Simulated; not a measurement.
# Mg2Ti2F6, LDA +U: a self-consistent calculation at fixed positions

Program: an electronic-structure code (development build), plane waves with its own PAW datasets. The cell is a known structure type with other elements put in, at an estimated volume. It was generated, and needn't be a real material.

## Input

Lengths are in Å, energies in eV and positions fractional. Keys for the starting density, mixing and convergence are left out.

```yaml
crystal:
  lattice:
    - [5.52527093, 0.0, 0.0]
    - [2.76263497, -5.28394157, 0.0]
    - [0.0, 0.0, -5.57480072]
  atoms:
    - { symbol: Mg, position: [0.4267, 0.1466, 0.0] }
    - { symbol: Mg, position: [0.5733, 0.8534, 0.5] }
    - { symbol: Ti, position: [0.0686, 0.8628, 0.989] }
    - { symbol: Ti, position: [0.9314, 0.1372, 0.489] }
    - { symbol: F, position: [0.2333, 0.01, 0.736] }
    - { symbol: F, position: [0.7667, 0.99, 0.236] }
    - { symbol: F, position: [0.7567, 0.01, 0.736] }
    - { symbol: F, position: [0.2433, 0.99, 0.236] }
    - { symbol: F, position: [0.233, 0.534, 0.975] }
    - { symbol: F, position: [0.767, 0.466, 0.475] }
kpoints:
  mp_grid: { grid: [4, 4, 3], shift: [0.0, 0.0, 0.5] }
magnetization:
  spin_polarized: true
scf:
  occupations: { method: fermi_dirac }
hamiltonian:
  pseudopotentials: { kind: paw }
  xc: lda
  hubbard:
    projectors: all-electron-ortho-atomic
    sites:
      - { species: Ti, l: d, u_eff: 3.04 }
      - { species: F, l: p, u_eff: 0.0 }
    v: [{ species: [Ti, F], l: [d, p], v: 0.36, r_cut: 2.087 }]
basis:
  ecutwfc: 420
```

## Result

- Free energy: -13468.1449 eV per cell, -1346.8145 eV per atom (its zero depends on the PAW datasets)
- Energy extrapolated to zero smearing: -13468.1219 eV per cell
- Valence electrons: 86
- k-points at the start of the run: 14
- Spin: collinear
- Total spin moment of the cell: about 4.1 μB

Electrons near each atom are the smooth valence density's integral over a sphere (radii in Å: Mg 1.40, Ti 1.40, F 0.96). The spheres may overlap, only waves up to 11 Å⁻¹ are summed, and the values aren't ionic charges. The spin moments are the program's own, from other spheres that don't overlap.

| Atom | Electrons | Spin moment, μB |
|---|---|---|
| Mg 1 | 9.16 | 0.00 |
| Mg 2 | 9.16 | 0.00 |
| Ti 3 | 11.90 | 1.08 |
| Ti 4 | 11.90 | 1.08 |
| F 5 | 6.77 | 0.03 |
| F 6 | 6.77 | 0.03 |
| F 7 | 6.77 | 0.03 |
| F 8 | 6.77 | 0.03 |
| F 9 | 6.79 | 0.03 |
| F 10 | 6.79 | 0.03 |

Long-wave Fourier components of the smooth valence density, as its integral over the cell times exp(-iG·r), in electrons:

| h k l | d, Å | Re | Im |
|---|---|---|---|
| 0 1 0 | 5.284 | 36.1 | 0.00 |
| 1 1 0 | 4.896 | 5.64 | 0.00 |
| 1 0 0 | 4.896 | 5.64 | 0.00 |
| 0 1 1 | 3.835 | 0.19 | 3.53 |
| 0 1 -1 | 3.835 | -0.19 | 3.53 |
| 1 1 1 | 3.679 | -2.28 | 25.5 |
| 1 1 -1 | 3.679 | 2.28 | 25.5 |
| 1 0 1 | 3.679 | 2.28 | -25.5 |
| 1 0 -1 | 3.679 | -2.28 | -25.5 |
| 1 2 0 | 2.970 | -0.46 | 0.00 |
| 1 -1 0 | 2.970 | -0.46 | 0.00 |
| 0 0 2 | 2.787 | 17.1 | 1.52 |
| 2 1 0 | 2.763 | 17.2 | 0.00 |
| 0 2 0 | 2.642 | 24.0 | 0.00 |

This state isn't known to be the ground state.
